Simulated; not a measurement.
# Al4F2S8, PBE: a self-consistent calculation at fixed positions

Program: an electronic-structure code (development build), plane waves with its own PAW datasets. The cell is a known structure type with other elements put in, then strained and with its atoms displaced. It was generated, and needn't be a real material.

## Input

Lengths are in Å, energies in eV and positions fractional. Keys for the starting density, mixing and convergence are left out.

```yaml
crystal:
  lattice:
    - [-0.156446, 4.994163, 5.134442]
    - [4.849377, 0.014036, 4.96396]
    - [4.889789, 4.864094, -0.026376]
  atoms:
    - { symbol: Al, position: [0.97759, 0.002966, 0.020978] }
    - { symbol: Al, position: [0.494137, 0.033602, 0.9747] }
    - { symbol: Al, position: [0.972054, 0.98751, 0.543803] }
    - { symbol: Al, position: [0.025496, 0.473711, 0.01029] }
    - { symbol: F, position: [0.386144, 0.364692, 0.378638] }
    - { symbol: F, position: [0.62178, 0.647059, 0.608277] }
    - { symbol: S, position: [0.254282, 0.244637, 0.220835] }
    - { symbol: S, position: [0.199968, 0.779684, 0.762967] }
    - { symbol: S, position: [0.224706, 0.201589, 0.815779] }
    - { symbol: S, position: [0.723111, 0.229883, 0.775705] }
    - { symbol: S, position: [0.772926, 0.222242, 0.229516] }
    - { symbol: S, position: [0.774665, 0.768716, 0.764846] }
    - { symbol: S, position: [0.218991, 0.811946, 0.247644] }
    - { symbol: S, position: [0.784793, 0.74748, 0.194139] }
kpoints:
  mp_grid: { grid: [3, 3, 3], shift: [0.0, 0.5, 0.5] }
magnetization:
  spin_polarized: false
scf:
  occupations: { method: fermi_dirac }
  lower_state_search: "off"
hamiltonian:
  pseudopotentials: { kind: paw }
  xc: pbe
basis:
  ecutwfc: 420
```

## Result

- Free energy: -10984.0432 eV per cell, -784.5745 eV per atom (its zero depends on the PAW datasets)
- Energy extrapolated to zero smearing: -10983.8724 eV per cell
- Valence electrons: 74
- k-points at the start of the run: 14
- Spin: not polarised

Electrons near each atom are the smooth valence density's integral over a sphere (radii in Å: Al 1.40, F 0.96, S 1.32). The spheres may overlap, only waves up to 11 Å⁻¹ are summed, and the values aren't ionic charges.

| Atom | Electrons |
|---|---|
| Al 1 | 2.88 |
| Al 2 | 2.76 |
| Al 3 | 2.71 |
| Al 4 | 2.61 |
| F 5 | 6.52 |
| F 6 | 6.52 |
| S 7 | 5.39 |
| S 8 | 5.39 |
| S 9 | 5.47 |
| S 10 | 5.43 |
| S 11 | 5.35 |
| S 12 | 5.41 |
| S 13 | 5.26 |
| S 14 | 5.32 |

Long-wave Fourier components of the smooth valence density, as its integral over the cell times exp(-iG·r), in electrons:

| h k l | d, Å | Re | Im |
|---|---|---|---|
| 1 0 0 | 5.921 | -1.24 | 0.56 |
| 0 0 1 | 5.718 | 0.59 | 0.00 |
| 1 1 1 | 5.679 | 1.52 | 0.29 |
| 0 1 0 | 5.661 | 1.56 | -0.42 |
| 1 1 0 | 5.058 | -0.27 | 2.19 |
| 0 1 1 | 4.944 | -0.56 | -1.04 |
| 1 0 1 | 4.920 | 1.42 | -0.61 |
| 1 0 -1 | 3.606 | 13.1 | -0.51 |
| 2 1 1 | 3.577 | -12.1 | -0.68 |
| 1 -1 0 | 3.527 | 12.6 | -3.61 |
| 0 1 -1 | 3.478 | 12.8 | -3.15 |
| 1 2 1 | 3.469 | -12.1 | -3.01 |
| 1 1 2 | 3.448 | -12.6 | -0.66 |
| 2 1 0 | 3.101 | 5.26 | -0.14 |

This state isn't known to be the ground state.
